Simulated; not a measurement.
# RhN6C6H3, r2SCAN: a self-consistent calculation at fixed positions

Program: an electronic-structure code (development build), plane waves with its own PAW datasets. The cell is a known structure type with other elements put in, then strained and with its atoms displaced. It was generated, and needn't be a real material.

## Input

Lengths are in Å, energies in eV and positions fractional. Keys for the starting density, mixing and convergence are left out.

```yaml
crystal:
  lattice:
    - [6.506125, -0.077549, -0.01281]
    - [-3.320222, 5.585945, 0.030459]
    - [-0.011425, 0.024773, 5.673731]
  atoms:
    - { symbol: Rh, position: [0.004239, 0.005283, 0.995906] }
    - { symbol: "N", position: [0.378083, 0.006596, 0.319453] }
    - { symbol: "N", position: [0.00168, 0.379486, 0.321266] }
    - { symbol: "N", position: [0.624694, 0.621954, 0.320493] }
    - { symbol: "N", position: [0.000124, 0.628139, 0.679602] }
    - { symbol: "N", position: [0.629365, 0.008058, 0.679589] }
    - { symbol: "N", position: [0.376739, 0.377635, 0.677431] }
    - { symbol: C, position: [0.234277, 0.998758, 0.189236] }
    - { symbol: C, position: [0.002384, 0.242307, 0.195522] }
    - { symbol: C, position: [0.761085, 0.762678, 0.193552] }
    - { symbol: C, position: [0.997971, 0.758519, 0.80475] }
    - { symbol: C, position: [0.76065, 0.003868, 0.80842] }
    - { symbol: C, position: [0.235451, 0.238358, 0.81155] }
    - { symbol: H, position: [0.496555, 0.993929, 0.500416] }
    - { symbol: H, position: [0.001898, 0.500867, 0.498966] }
    - { symbol: H, position: [0.503777, 0.502879, 0.494642] }
kpoints:
  mp_grid: { grid: [3, 3, 3], shift: [0.5, 0.0, 0.5] }
magnetization:
  spin_polarized: false
scf:
  occupations: { method: fermi_dirac }
  lower_state_search: "off"
hamiltonian:
  pseudopotentials: { kind: paw }
  xc: r2scan
basis:
  ecutwfc: 500
```

## Result

- Free energy: -10276.4013 eV per cell, -642.2751 eV per atom (its zero depends on the PAW datasets)
- Energy extrapolated to zero smearing: -10276.4013 eV per cell
- Valence electrons: 74
- k-points at the start of the run: 14
- Spin: not polarised

Electrons near each atom are the smooth valence density's integral over a sphere (radii in Å: Rh 1.40, N 1.02, C 1.06, H 0.66). The spheres may overlap, only waves up to 11 Å⁻¹ are summed, and the values aren't ionic charges.

| Atom | Electrons |
|---|---|
| Rh 1 | 18.07 |
| N 2 | 5.38 |
| N 3 | 5.43 |
| N 4 | 5.49 |
| N 5 | 5.50 |
| N 6 | 5.47 |
| N 7 | 5.39 |
| C 8 | 4.73 |
| C 9 | 4.75 |
| C 10 | 4.84 |
| C 11 | 4.90 |
| C 12 | 4.85 |
| C 13 | 4.83 |
| H 14 | 0.66 |
| H 15 | 0.66 |
| H 16 | 0.71 |

Long-wave Fourier components of the smooth valence density, as its integral over the cell times exp(-iG·r), in electrons:

| h k l | d, Å | Re | Im |
|---|---|---|---|
| 0 0 1 | 5.673 | 7.86 | 0.34 |
| 1 -1 0 | 5.671 | 17.7 | -0.11 |
| 1 0 0 | 5.553 | 17.8 | -0.28 |
| 0 1 0 | 5.546 | 17.4 | -0.78 |
| 1 -1 -1 | 4.026 | 17.2 | 0.02 |
| 1 -1 1 | 3.995 | 17.1 | 0.29 |
| 0 1 1 | 3.983 | 17.3 | 0.08 |
| 1 0 1 | 3.971 | 16.9 | -0.02 |
| 1 0 -1 | 3.966 | 17.2 | -0.93 |
| 0 1 -1 | 3.949 | 17.2 | -0.88 |
| 2 -1 0 | 3.252 | -3.27 | -0.41 |
| 1 -2 0 | 3.248 | -3.65 | 0.17 |
| 1 1 0 | 3.182 | -3.19 | -0.22 |
| 0 0 2 | 2.837 | -10.1 | 0.55 |

This state isn't known to be the ground state.
